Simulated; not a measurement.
# O4Na2Ti2, PBE with spin-orbit coupling: a self-consistent calculation at fixed positions

Program: an electronic-structure code (development build), plane waves with its own PAW datasets. The cell is a known structure type with other elements put in, at an estimated volume. It was generated, and needn't be a real material.

## Input

Lengths are in Å, energies in eV and positions fractional. Keys for the starting density, mixing and convergence are left out.

```yaml
crystal:
  lattice:
    - [4.765778, 0.0, 0.0]
    - [0.0, 2.849476, 0.0]
    - [0.0, 0.0, 6.304415]
  atoms:
    - { symbol: O, position: [0.25, 0.75, 0.875] }
    - { symbol: O, position: [0.75, 0.25, 0.125] }
    - { symbol: Na, position: [0.25, 0.25, 0.125] }
    - { symbol: Na, position: [0.75, 0.75, 0.875] }
    - { symbol: Ti, position: [0.25, 0.25, 0.625], spin: 1, spin_axis: [1.0, 0.0, 0.0] }
    - { symbol: Ti, position: [0.75, 0.75, 0.375], spin: 1, spin_axis: [1.0, 0.0, 0.0] }
    - { symbol: O, position: [0.25, 0.75, 0.375] }
    - { symbol: O, position: [0.75, 0.25, 0.625] }
kpoints:
  mp_grid: { grid: [4, 6, 3], shift: [0.5, 0.5, 0.0] }
magnetization:
  noncollinear: true
  spin_orbit: true
scf:
  occupations: { method: fermi_dirac, width: 0.0499 }
hamiltonian:
  pseudopotentials: { kind: paw_fr }
  xc: pbe
basis:
  ecutwfc: 420
```

## Result

- Free energy: -10249.0701 eV per cell, -1281.1338 eV per atom (its zero depends on the PAW datasets)
- Energy extrapolated to zero smearing: -10249.0592 eV per cell
- Valence electrons: 66
- k-points at the start of the run: 72 (the crystal's symmetry wasn't imposed)
- Spin: spinor wavefunctions
- Total spin moment of the cell: about (0.7, 0.0, 0.0) μB

Electrons near each atom are the smooth valence density's integral over a sphere (radii in Å: O 0.95, Na 1.40, Ti 1.40). The spheres may overlap, only waves up to 11 Å⁻¹ are summed, and the values aren't ionic charges. The spin moments are the program's own, under a smooth weight round each atom that overlaps its neighbours', so an atom can show some of a neighbour's spin and they needn't add up to the total.

| Atom | Electrons | Spin moment (x, y, z), μB |
|---|---|---|
| O 1 | 5.65 | 0.03, 0.00, -0.04 |
| O 2 | 5.65 | 0.03, 0.00, 0.04 |
| Na 3 | 8.95 | 0.00, 0.00, 0.00 |
| Na 4 | 8.95 | 0.00, 0.00, 0.00 |
| Ti 5 | 11.04 | 0.25, 0.00, -0.29 |
| Ti 6 | 11.04 | 0.25, 0.00, 0.29 |
| O 7 | 5.67 | 0.04, 0.00, -0.03 |
| O 8 | 5.67 | 0.04, 0.00, 0.03 |

Long-wave Fourier components of the smooth valence density, as its integral over the cell times exp(-iG·r), in electrons:

| h k l | d, Å | Re | Im |
|---|---|---|---|
| 0 0 1 | 6.304 | -2.90 | 0.00 |
| 1 0 1 | 3.802 | 1.71 | 0.00 |
| 1 0 -1 | 3.802 | -1.71 | 0.00 |
| 1 0 2 | 2.629 | -9.19 | 0.00 |
| 1 0 -2 | 2.629 | 9.19 | 0.00 |
| 0 1 1 | 2.597 | 0.04 | 0.00 |
| 0 1 -1 | 2.597 | -0.04 | 0.00 |
| 1 1 0 | 2.446 | -8.94 | 0.00 |
| 1 -1 0 | 2.446 | 8.94 | 0.00 |
| 2 0 0 | 2.383 | -39.0 | 0.00 |
| 1 1 1 | 2.280 | -0.29 | 0.00 |
| 1 1 -1 | 2.280 | -0.29 | 0.00 |
| 1 -1 1 | 2.280 | 0.29 | 0.00 |
| 1 -1 -1 | 2.280 | 0.29 | 0.00 |

This state isn't known to be the ground state.
